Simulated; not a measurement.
# NdN, r2SCAN with spin-orbit coupling: a self-consistent calculation at fixed positions

Program: an electronic-structure code (development build), plane waves with its own PAW datasets. The cell is a known structure type with other elements put in, at an estimated volume. It was generated, and needn't be a real material.

## Input

Lengths are in Å, energies in eV and positions fractional. Keys for the starting density, mixing and convergence are left out.

```yaml
crystal:
  lattice:
    - [0.0, 2.499661, 2.499661]
    - [2.499661, 0.0, 2.499661]
    - [2.499661, 2.499661, 0.0]
  atoms:
    - { symbol: Nd, position: [0.0, 0.0, 0.0], spin: 3, spin_axis: [0.70711, 0.70711, 0.0] }
    - { symbol: "N", position: [0.5, 0.5, 0.5] }
kpoints:
  mp_grid: { grid: [6, 6, 6], shift: [0.0, 0.0, 0.0] }
magnetization:
  noncollinear: true
  spin_orbit: true
scf:
  occupations: { method: fermi_dirac }
hamiltonian:
  pseudopotentials: { kind: paw_fr }
  xc: r2scan
basis:
  ecutwfc: 500
```

## Result

- Free energy: -7717.3503 eV per cell, -3858.6752 eV per atom (its zero depends on the PAW datasets)
- Energy extrapolated to zero smearing: -7717.3426 eV per cell
- Valence electrons: 19
- k-points at the start of the run: 46
- Spin: spinor wavefunctions
- Total spin moment of the cell: about (2.1, 2.1, 0.0) μB

Electrons near each atom are the smooth valence density's integral over a sphere (radii in Å: Nd 1.40, N 1.02). The spheres may overlap, only waves up to 11 Å⁻¹ are summed, and the values aren't ionic charges. The spin moments are the program's own, under a smooth weight round each atom that overlaps its neighbours', so an atom can show some of a neighbour's spin and they needn't add up to the total.

| Atom | Electrons | Spin moment (x, y, z), μB |
|---|---|---|
| Nd 1 | 11.65 | 1.98, 1.98, 0.00 |
| N 2 | 4.87 | -0.04, -0.04, 0.00 |

Long-wave Fourier components of the smooth valence density, as its integral over the cell times exp(-iG·r), in electrons:

| h k l | d, Å | Re | Im |
|---|---|---|---|
| 0 1 0 | 2.886 | 2.82 | 0.00 |
| 1 0 0 | 2.886 | 2.82 | 0.00 |
| 1 1 1 | 2.886 | 2.82 | 0.00 |
| 0 0 1 | 2.886 | 2.82 | 0.00 |
| 0 1 1 | 2.500 | 8.02 | 0.00 |
| 1 0 1 | 2.500 | 8.02 | 0.00 |
| 1 1 0 | 2.500 | 8.02 | 0.00 |
| 1 -1 0 | 1.768 | 3.68 | 0.00 |
| 0 1 -1 | 1.768 | 3.68 | 0.00 |
| 1 0 -1 | 1.768 | 3.68 | 0.00 |
| 1 1 2 | 1.768 | 3.68 | 0.00 |
| 1 2 1 | 1.768 | 3.68 | 0.00 |
| 2 1 1 | 1.768 | 3.68 | 0.00 |
| 0 2 1 | 1.507 | 0.07 | 0.00 |

This state isn't known to be the ground state. An open f shell has many self-consistent states, and a run often ends in a higher one.
